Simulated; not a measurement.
# F6CrNi, a composed functional: a self-consistent calculation at fixed positions

Program: an electronic-structure code (development build), plane waves with its own PAW datasets. The cell is a known structure type with other elements put in, at an estimated volume. It was generated, and needn't be a real material.

## Input

Lengths are in Å, energies in eV and positions fractional. Keys for the starting density, mixing and convergence are left out.

```yaml
crystal:
  lattice:
    - [4.82263, 0.0, 0.0]
    - [-2.411315, 1.392174, 4.593022]
    - [2.411315, -4.176522, 0.0]
  atoms:
    - { symbol: F, position: [0.248, 0.787, 0.915] }
    - { symbol: F, position: [0.915, 0.787, 0.624] }
    - { symbol: F, position: [0.624, 0.787, 0.248] }
    - { symbol: F, position: [0.752, 0.213, 0.085] }
    - { symbol: F, position: [0.085, 0.213, 0.376] }
    - { symbol: F, position: [0.376, 0.213, 0.752] }
    - { symbol: Cr, position: [0.5, 0.5, 0.5], spin: 3.0 }
    - { symbol: Ni, position: [0.0, 0.0, 0.0], spin: 2.0 }
kpoints:
  mp_grid: { grid: [5, 4, 5], shift: [0.5, 0.5, 0.5] }
magnetization:
  spin_polarized: true
scf:
  occupations: { method: fermi_dirac, width: 0.0662 }
hamiltonian:
  pseudopotentials: { kind: paw }
  xc: { exchange: rpbe, correlation: lda }
basis:
  ecutwfc: 420
```

## Result

- Free energy: -14200.6675 eV per cell, -1775.0834 eV per atom (its zero depends on the PAW datasets)
- Energy extrapolated to zero smearing: -14200.6321 eV per cell
- Valence electrons: 74
- k-points at the start of the run: 50
- Spin: collinear
- Total spin moment of the cell: about 4.0 μB

Electrons near each atom are the smooth valence density's integral over a sphere (radii in Å: F 0.96, Cr 1.40, Ni 1.38). The spheres may overlap, only waves up to 11 Å⁻¹ are summed, and the values aren't ionic charges. The spin moments are the program's own, from other spheres that don't overlap.

| Atom | Electrons | Spin moment, μB |
|---|---|---|
| F 1 | 6.74 | 0.02 |
| F 2 | 6.74 | 0.02 |
| F 3 | 6.74 | 0.02 |
| F 4 | 6.74 | 0.02 |
| F 5 | 6.74 | 0.02 |
| F 6 | 6.74 | 0.02 |
| Cr 7 | 13.00 | 2.70 |
| Ni 8 | 19.57 | 0.70 |

Long-wave Fourier components of the smooth valence density, as its integral over the cell times exp(-iG·r), in electrons:

| h k l | d, Å | Re | Im |
|---|---|---|---|
| 0 1 0 | 4.593 | 13.0 | 0.00 |
| 0 0 1 | 3.997 | 6.18 | 0.00 |
| 1 0 0 | 3.997 | 6.18 | 0.00 |
| 1 -1 1 | 3.997 | 6.18 | 0.00 |
| 0 1 -1 | 3.571 | 27.1 | 0.00 |
| 1 0 1 | 3.571 | 27.1 | 0.00 |
| 1 -1 0 | 3.571 | 27.1 | 0.00 |
| 0 1 1 | 2.658 | 19.3 | 0.00 |
| 1 1 0 | 2.658 | 19.3 | 0.00 |
| 1 -2 1 | 2.658 | 19.3 | 0.00 |
| 1 0 -1 | 2.411 | 5.92 | 0.00 |
| 1 -1 2 | 2.411 | 5.92 | 0.00 |
| 2 -1 1 | 2.411 | 5.92 | 0.00 |
| 0 2 -1 | 2.300 | 3.41 | 0.00 |

This state isn't known to be the ground state.
